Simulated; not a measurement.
# Pt2ZnHg, RPBE: a self-consistent calculation at fixed positions

Program: an electronic-structure code (development build), plane waves with its own PAW datasets. The cell is a known structure type with other elements put in, at an estimated volume, with no exact symmetry. It was generated, and needn't be a real material.

## Input

Lengths are in Å, energies in eV and positions fractional. Keys for the starting density, mixing and convergence are left out.

```yaml
crystal:
  lattice:
    - [2.82150375, 0.10124255, 0.0386487]
    - [0.10124255, 2.84191053, 0.07391889]
    - [0.09648751, 0.18454283, 7.45149347]
  atoms:
    - { symbol: Pt, position: [0.405705, 0.470622, 0.226649] }
    - { symbol: Pt, position: [0.427665, 0.549036, 0.778914] }
    - { symbol: Zn, position: [0.995474, 0.99333, 0.028136] }
    - { symbol: Hg, position: [0.062005, 0.920253, 0.524123] }
kpoints:
  mp_grid: { grid: [6, 6, 3], shift: [0.0, 0.0, 0.5] }
magnetization:
  spin_polarized: false
scf:
  occupations: { method: fermi_dirac, width: 0.0656 }
  lower_state_search: "off"
hamiltonian:
  pseudopotentials: { kind: paw }
  xc: rpbe
basis:
  ecutwfc: 420
```

## Result

- Free energy: -42225.2113 eV per cell, -10556.3028 eV per atom (its zero depends on the PAW datasets)
- Energy extrapolated to zero smearing: -42225.2041 eV per cell
- Valence electrons: 68
- k-points at the start of the run: 56
- Spin: not polarised

Electrons near each atom are the smooth valence density's integral over a sphere (radii in Å: Pt 1.40, Zn 1.40, Hg 1.40). The spheres may overlap, only waves up to 11 Å⁻¹ are summed, and the values aren't ionic charges.

| Atom | Electrons |
|---|---|
| Pt 1 | 17.22 |
| Pt 2 | 17.25 |
| Zn 3 | 11.90 |
| Hg 4 | 19.00 |

Long-wave Fourier components of the smooth valence density, as its integral over the cell times exp(-iG·r), in electrons:

| h k l | d, Å | Re | Im |
|---|---|---|---|
| 0 0 1 | 7.442 | -1.72 | 0.71 |
| 0 0 2 | 3.721 | -1.70 | -6.75 |
| 0 1 0 | 2.834 | -1.33 | 7.31 |
| 1 0 0 | 2.816 | 1.43 | -14.5 |
| 0 1 1 | 2.693 | -10.5 | -4.32 |
| 1 0 1 | 2.655 | -5.66 | 2.41 |
| 1 0 -1 | 2.613 | -4.60 | 3.23 |
| 0 1 -1 | 2.606 | 0.41 | -5.03 |
| 0 0 3 | 2.481 | -11.2 | 1.15 |
| 0 1 2 | 2.310 | 29.5 | -1.59 |
| 1 0 2 | 2.272 | 26.5 | -1.43 |
| 1 0 -2 | 2.220 | 27.8 | 9.51 |
| 0 1 -2 | 2.203 | 27.4 | 8.67 |
| 1 1 0 | 2.072 | 26.2 | 7.12 |

This state isn't known to be the ground state.
